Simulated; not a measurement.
# C2Cd2, PBE: a self-consistent calculation at fixed positions

Program: an electronic-structure code (development build), plane waves with its own PAW datasets. The cell is a known structure type with other elements put in, at an estimated volume. It was generated, and needn't be a real material.

## Input

Lengths are in Å, energies in eV and positions fractional. Keys for the starting density, mixing and convergence are left out.

```yaml
crystal:
  lattice:
    - [0.0, 3.757251, 0.0]
    - [3.57876, -1.878626, 0.0]
    - [2.436814, 1.878626, -7.068273]
  atoms:
    - { symbol: C, position: [0.5, 0.75, 0.75] }
    - { symbol: C, position: [0.5, 0.25, 0.25] }
    - { symbol: Cd, position: [0.0, 0.0, 0.0] }
    - { symbol: Cd, position: [0.0, 0.5, 0.5] }
kpoints:
  mp_grid: { grid: [6, 5, 3], shift: [0.5, 0.0, 0.5] }
magnetization:
  spin_polarized: false
scf:
  occupations: { method: fermi_dirac }
  lower_state_search: "off"
hamiltonian:
  pseudopotentials: { kind: paw }
  xc: pbe
basis:
  ecutwfc: 420
```

## Result

- Free energy: -16999.9023 eV per cell, -4249.9756 eV per atom (its zero depends on the PAW datasets)
- Energy extrapolated to zero smearing: -16999.8326 eV per cell
- Valence electrons: 48
- k-points at the start of the run: 45
- Spin: not polarised

Electrons near each atom are the smooth valence density's integral over a sphere (radii in Å: C 1.06, Cd 1.40). The spheres may overlap, only waves up to 11 Å⁻¹ are summed, and the values aren't ionic charges.

| Atom | Electrons |
|---|---|
| C 1 | 3.03 |
| C 2 | 3.03 |
| Cd 3 | 18.43 |
| Cd 4 | 18.43 |

Long-wave Fourier components of the smooth valence density, as its integral over the cell times exp(-iG·r), in electrons:

| h k l | d, Å | Re | Im |
|---|---|---|---|
| 0 0 2 | 3.534 | 24.3 | 0.00 |
| 0 1 1 | 3.533 | 24.3 | 0.00 |
| 1 0 0 | 3.094 | 22.8 | 0.00 |
| 1 -1 1 | 3.094 | 22.9 | 0.00 |
| 1 0 2 | 2.920 | 30.6 | 0.00 |
| 1 -1 -1 | 2.920 | 30.6 | 0.00 |
| 0 1 -1 | 2.725 | 28.7 | 0.00 |
| 0 1 3 | 2.320 | 24.7 | 0.00 |
| 1 0 -2 | 1.993 | 20.5 | 0.00 |
| 1 -1 3 | 1.993 | 20.5 | 0.00 |
| 1 -2 0 | 1.992 | 20.5 | 0.00 |
| 1 1 1 | 1.992 | 20.5 | 0.00 |
| 2 -1 1 | 1.879 | 19.1 | 0.00 |
| 1 0 4 | 1.856 | 15.2 | 0.00 |

This state isn't known to be the ground state.
